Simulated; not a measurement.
# Co2Se8Sn2Cu4, a composed functional: a self-consistent calculation at fixed positions

Program: an electronic-structure code (development build), plane waves with its own PAW datasets. The cell is a slab in vacuum. It was generated, and needn't be a real material.

## Input

Lengths are in Å, energies in eV and positions fractional. Keys for the starting density, mixing and convergence are left out.

```yaml
crystal:
  lattice:
    - [5.548035, 0.0, 0.0]
    - [-2.833564, -6.194799, 0.0]
    - [0.0, 0.0, 26.09466911]
  atoms:
    - { symbol: Co, position: [0.988944, 0.024806, 0.32573703], spin: 3.0 }
    - { symbol: Co, position: [0.194792, 0.384878, 0.51691377], spin: -3.0 }
    - { symbol: Se, position: [0.709295, 0.930013, 0.39509645] }
    - { symbol: Se, position: [0.87483, 0.328239, 0.5849636] }
    - { symbol: Se, position: [0.978126, 0.498761, 0.44678646] }
    - { symbol: Se, position: [0.256067, 0.988288, 0.63282207] }
    - { symbol: Se, position: [0.26886, 0.103846, 0.50048912] }
    - { symbol: Se, position: [0.417505, 0.461664, 0.67426297] }
    - { symbol: Se, position: [0.404054, 0.321369, 0.34089387] }
    - { symbol: Se, position: [0.616883, 0.731259, 0.52611333] }
    - { symbol: Sn, position: [0.585338, 0.240089, 0.41553416] }
    - { symbol: Sn, position: [0.788003, 0.566928, 0.6043921] }
    - { symbol: Cu, position: [0.886852, 0.828176, 0.46513012], spin: 1.0 }
    - { symbol: Cu, position: [0.090216, 0.206067, 0.65505345], spin: -1.0 }
    - { symbol: Cu, position: [0.306458, 0.597934, 0.36100094], spin: 1.0 }
    - { symbol: Cu, position: [0.496887, 0.025944, 0.55541637], spin: -1.0 }
kpoints:
  mp_grid: { grid: [4, 3, 1], shift: [0.5, 0.5, 0.0] }
magnetization:
  spin_polarized: true
scf:
  occupations: { method: fermi_dirac, width: 0.0477 }
hamiltonian:
  pseudopotentials: { kind: paw }
  xc:
    exchange: { pbe: { weight: 1.0, kappa: 0.94, mu: 0.2546 } }
    correlation: lyp
efield:
  axis: 3
  dipole_correction: true
basis:
  ecutwfc: 420
```

## Result

- Free energy: -92860.0752 eV per cell, -5803.7547 eV per atom (its zero depends on the PAW datasets)
- Energy extrapolated to zero smearing: -92860.0523 eV per cell
- Valence electrons: 266
- k-points at the start of the run: 6
- Spin: collinear

Electrons near each atom are the smooth valence density's integral over a sphere (radii in Å: Co 1.39, Se 1.40, Sn 1.40, Cu 1.40). The spheres may overlap, only waves up to 11 Å⁻¹ are summed, and the values aren't ionic charges. The spin moments are the program's own, from other spheres that don't overlap.

| Atom | Electrons | Spin moment, μB |
|---|---|---|
| Co 1 | 16.23 | 1.75 |
| Co 2 | 16.62 | -1.85 |
| Se 3 | 15.24 | 0.01 |
| Se 4 | 15.96 | -0.02 |
| Se 5 | 15.24 | -0.04 |
| Se 6 | 15.13 | 0.01 |
| Se 7 | 15.49 | -0.04 |
| Se 8 | 15.34 | 0.03 |
| Se 9 | 15.27 | 0.01 |
| Se 10 | 15.33 | -0.04 |
| Sn 11 | 12.55 | -0.01 |
| Sn 12 | 12.91 | 0.00 |
| Cu 13 | 19.02 | -0.04 |
| Cu 14 | 19.15 | 0.06 |
| Cu 15 | 18.37 | 0.01 |
| Cu 16 | 18.93 | -0.04 |

Long-wave Fourier components of the smooth valence density, as its integral over the cell times exp(-iG·r), in electrons:

| h k l | d, Å | Re | Im |
|---|---|---|---|
| 0 0 1 | 26.095 | -206 | 0.04 |
| 0 0 2 | 13.047 | 74.7 | -2.27 |
| 0 0 3 | 8.698 | 27.9 | 6.29 |
| 0 0 4 | 6.524 | -42.4 | -9.36 |
| 0 1 0 | 6.195 | 5.36 | -30.3 |
| 0 1 1 | 6.027 | 9.35 | 10.6 |
| 0 1 -1 | 6.027 | -21.1 | 23.0 |
| 0 1 2 | 5.596 | -14.8 | 11.6 |
| 0 1 -2 | 5.596 | 28.2 | 9.28 |
| 0 0 5 | 5.219 | -6.50 | 9.12 |
| 1 -1 0 | 5.082 | 40.2 | 12.0 |
| 0 1 3 | 5.046 | 10.1 | -15.6 |
| 0 1 -3 | 5.046 | -22.9 | -35.8 |
| 1 0 0 | 5.045 | 1.54 | -19.0 |

This state isn't known to be the ground state.
